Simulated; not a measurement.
# Al4Yb2, PBE: a self-consistent calculation at fixed positions

Program: an electronic-structure code (development build), plane waves with its own PAW datasets. The cell is a known structure type with other elements put in, at an estimated volume. It was generated, and needn't be a real material.

## Input

Lengths are in Å, energies in eV and positions fractional. Keys for the starting density, mixing and convergence are left out.

```yaml
crystal:
  lattice:
    - [0.0, 3.898501, 3.898501]
    - [3.898501, 0.0, 3.898501]
    - [3.898501, 3.898501, 0.0]
  atoms:
    - { symbol: Al, position: [0.625, 0.625, 0.625] }
    - { symbol: Al, position: [0.125, 0.625, 0.625] }
    - { symbol: Al, position: [0.625, 0.625, 0.125] }
    - { symbol: Al, position: [0.625, 0.125, 0.625] }
    - { symbol: Yb, position: [0.0, 0.0, 0.0] }
    - { symbol: Yb, position: [0.25, 0.25, 0.25] }
kpoints:
  mp_grid: { grid: [4, 4, 4], shift: [0.0, 0.0, 0.0] }
magnetization:
  spin_polarized: false
scf:
  occupations: { method: cold, width: 0.0118 }
  lower_state_search: "off"
hamiltonian:
  pseudopotentials: { kind: paw }
  xc: pbe
basis:
  ecutwfc: 420
```

## Result

- Free energy: -29742.6049 eV per cell, -4957.1008 eV per atom (its zero depends on the PAW datasets)
- Energy extrapolated to zero smearing: -29742.6050 eV per cell
- Valence electrons: 60
- k-points at the start of the run: 8
- Spin: not polarised

Electrons near each atom are the smooth valence density's integral over a sphere (radii in Å: Al 1.40, Yb 1.40). The spheres may overlap, only waves up to 11 Å⁻¹ are summed, and the values aren't ionic charges.

| Atom | Electrons |
|---|---|
| Al 1 | 2.18 |
| Al 2 | 2.18 |
| Al 3 | 2.18 |
| Al 4 | 2.18 |
| Yb 5 | 22.11 |
| Yb 6 | 22.11 |

Long-wave Fourier components of the smooth valence density, as its integral over the cell times exp(-iG·r), in electrons:

| h k l | d, Å | Re | Im |
|---|---|---|---|
| 1 1 1 | 4.502 | 17.7 | 17.7 |
| 0 0 1 | 4.502 | 17.7 | -17.7 |
| 0 1 0 | 4.502 | 17.7 | -17.7 |
| 1 0 0 | 4.502 | 17.7 | -17.7 |
| 0 1 -1 | 2.757 | 31.1 | 0.00 |
| 1 0 -1 | 2.757 | 31.1 | 0.00 |
| 1 1 2 | 2.757 | 31.1 | 0.00 |
| 1 2 1 | 2.757 | 31.1 | 0.00 |
| 1 -1 0 | 2.757 | 31.1 | 0.00 |
| 2 1 1 | 2.757 | 31.1 | 0.00 |
| 0 1 2 | 2.351 | 13.9 | 13.9 |
| 0 2 1 | 2.351 | 13.9 | 13.9 |
| 1 0 2 | 2.351 | 13.9 | 13.9 |
| 1 2 2 | 2.351 | 13.9 | -13.9 |

This state isn't known to be the ground state.
